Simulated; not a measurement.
# SCBrH2, r2SCAN: a self-consistent calculation at fixed positions

Program: an electronic-structure code (development build), plane waves with its own PAW datasets. The system is an isolated atom, molecule or cluster in a periodic box.

## Input

Lengths are in Å, energies in eV and positions fractional. Keys for the starting density, mixing and convergence are left out.

```yaml
crystal:
  lattice:
    - [10.344804, 0.0, 0.0]
    - [0.0, 11.147167, 0.0]
    - [0.0, 0.0, 12.372227]
  atoms:
    - { symbol: S, position: [0.430377358, 0.449990843, 0.51296369], spin: 0.0 }
    - { symbol: C, position: [0.56522114, 0.470779255, 0.426589756], spin: 1.0 }
    - { symbol: Br, position: [0.485302721, 0.588020045, 0.640658773], spin: 0.0 }
    - { symbol: H, position: [0.556488243, 0.411979955, 0.359341227], spin: 0.0 }
    - { symbol: H, position: [0.569622642, 0.562347398, 0.402410576], spin: 0.0 }
kpoints:
  mp_grid: { grid: [1, 1, 1], shift: [0.0, 0.0, 0.0] }
magnetization:
  spin_polarized: true
scf:
  occupations: { method: gaussian, width: 0.0903 }
hamiltonian:
  pseudopotentials: { kind: paw }
  xc: r2scan
basis:
  ecutwfc: 500
```

## Result

- Free energy: -3980.4829 eV per cell, -796.0966 eV per atom (its zero depends on the PAW datasets)
- Energy extrapolated to zero smearing: -3980.4829 eV per cell
- Valence electrons: 19
- k-points at the start of the run: 1
- Spin: collinear
- Total spin moment of the cell: about 1.0 μB

Electrons near each atom are the smooth valence density's integral over a sphere (radii in Å: S 1.32, C 1.06, Br 1.40, H 0.66). The spheres may overlap, only waves up to 11 Å⁻¹ are summed, and the values aren't ionic charges. The spin moments are the program's own, from other spheres that don't overlap.

| Atom | Electrons | Spin moment, μB |
|---|---|---|
| S 1 | 5.41 | 0.07 |
| C 2 | 4.21 | 0.14 |
| Br 3 | 6.04 | 0.02 |
| H 4 | 0.90 | 0.00 |
| H 5 | 0.90 | 0.01 |

Long-wave Fourier components of the smooth valence density, as its integral over the cell times exp(-iG·r), in electrons:

| h k l | d, Å | Re | Im |
|---|---|---|---|
| 0 0 1 | 12.372 | -14.8 | 2.68 |
| 0 1 0 | 11.147 | -16.4 | 0.89 |
| 1 0 0 | 10.345 | -16.7 | -0.70 |
| 0 1 1 | 8.282 | 10.1 | -1.67 |
| 0 1 -1 | 8.282 | 15.7 | 2.02 |
| 1 0 1 | 7.936 | 14.7 | -1.83 |
| 1 0 -1 | 7.936 | 11.2 | 3.27 |
| 1 1 0 | 7.583 | 14.4 | -0.47 |
| 1 -1 0 | 7.583 | 14.5 | 1.46 |
| 1 1 1 | 6.465 | -9.98 | 1.22 |
| 1 1 -1 | 6.465 | -12.1 | -2.35 |
| 1 -1 1 | 6.465 | -15.6 | 1.23 |
| 1 -1 -1 | 6.465 | -7.37 | -2.29 |
| 0 0 2 | 6.186 | 6.02 | -1.94 |

This state isn't known to be the ground state.
